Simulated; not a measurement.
# Br6Au2Cs2, PBEsol: a self-consistent calculation at fixed positions

Program: an electronic-structure code (development build), plane waves with its own PAW datasets. The cell is a known structure type with other elements put in, at an estimated volume. It was generated, and needn't be a real material.

## Input

Lengths are in Å, energies in eV and positions fractional. Keys for the starting density, mixing and convergence are left out.

```yaml
crystal:
  lattice:
    - [0.0, 7.192802, 0.0]
    - [3.145528, -3.596401, 5.459389]
    - [5.315424, 3.596401, -5.459389]
  atoms:
    - { symbol: Br, position: [0.2923, 0.2137, 0.6291] }
    - { symbol: Br, position: [0.7077, 0.7863, 0.3709] }
    - { symbol: Au, position: [0.0, 0.0, 0.0] }
    - { symbol: Cs, position: [0.7662, 0.278, 0.7456] }
    - { symbol: Cs, position: [0.2338, 0.722, 0.2544] }
    - { symbol: Au, position: [0.5, 0.5, 0.5] }
    - { symbol: Br, position: [0.2797, 0.2502, 0.1638] }
    - { symbol: Br, position: [0.1933, 0.7498, 0.8362] }
    - { symbol: Br, position: [0.7203, 0.7498, 0.8362] }
    - { symbol: Br, position: [0.8067, 0.2502, 0.1638] }
kpoints:
  mp_grid: { grid: [3, 3, 3], shift: [0.0, 0.5, 0.0] }
magnetization:
  spin_polarized: false
scf:
  occupations: { method: fermi_dirac }
  lower_state_search: "off"
hamiltonian:
  pseudopotentials: { kind: paw }
  xc: pbesol
basis:
  ecutwfc: 420
```

## Result

- Free energy: -53612.8114 eV per cell, -5361.2811 eV per atom (its zero depends on the PAW datasets)
- Energy extrapolated to zero smearing: -53612.8101 eV per cell
- Valence electrons: 98
- k-points at the start of the run: 10
- Spin: not polarised

Electrons near each atom are the smooth valence density's integral over a sphere (radii in Å: Br 1.40, Au 1.40, Cs 1.40). The spheres may overlap, only waves up to 11 Å⁻¹ are summed, and the values aren't ionic charges.

| Atom | Electrons |
|---|---|
| Br 1 | 6.25 |
| Br 2 | 6.25 |
| Au 3 | 18.00 |
| Cs 4 | 6.70 |
| Cs 5 | 6.70 |
| Au 6 | 18.05 |
| Br 7 | 6.11 |
| Br 8 | 6.11 |
| Br 9 | 6.11 |
| Br 10 | 6.11 |

Long-wave Fourier components of the smooth valence density, as the integral over the cell of the density times exp(-iG·r), in electrons:

| h k l | d, Å | Re | Im |
|---|---|---|---|
| 0 0 1 | 7.331 | 3.67 | 0.00 |
| 0 1 0 | 6.062 | 0.18 | 0.00 |
| 1 0 0 | 6.007 | 0.08 | 0.00 |
| 1 -1 1 | 6.007 | 0.08 | 0.00 |
| 0 1 -1 | 5.459 | 29.2 | 0.00 |
| 1 0 1 | 5.435 | 29.9 | 0.00 |
| 1 -1 0 | 5.435 | 29.9 | 0.00 |
| 0 1 1 | 4.149 | 28.3 | 0.00 |
| 1 0 -1 | 4.124 | 35.0 | 0.00 |
| 1 -1 2 | 4.124 | 35.0 | 0.00 |
| 0 0 2 | 3.666 | 11.1 | 0.00 |
| 1 1 0 | 3.627 | 26.6 | 0.00 |
| 1 -2 1 | 3.627 | 26.6 | 0.00 |
| 0 1 -2 | 3.601 | 22.3 | 0.00 |

This state isn't known to be the ground state.
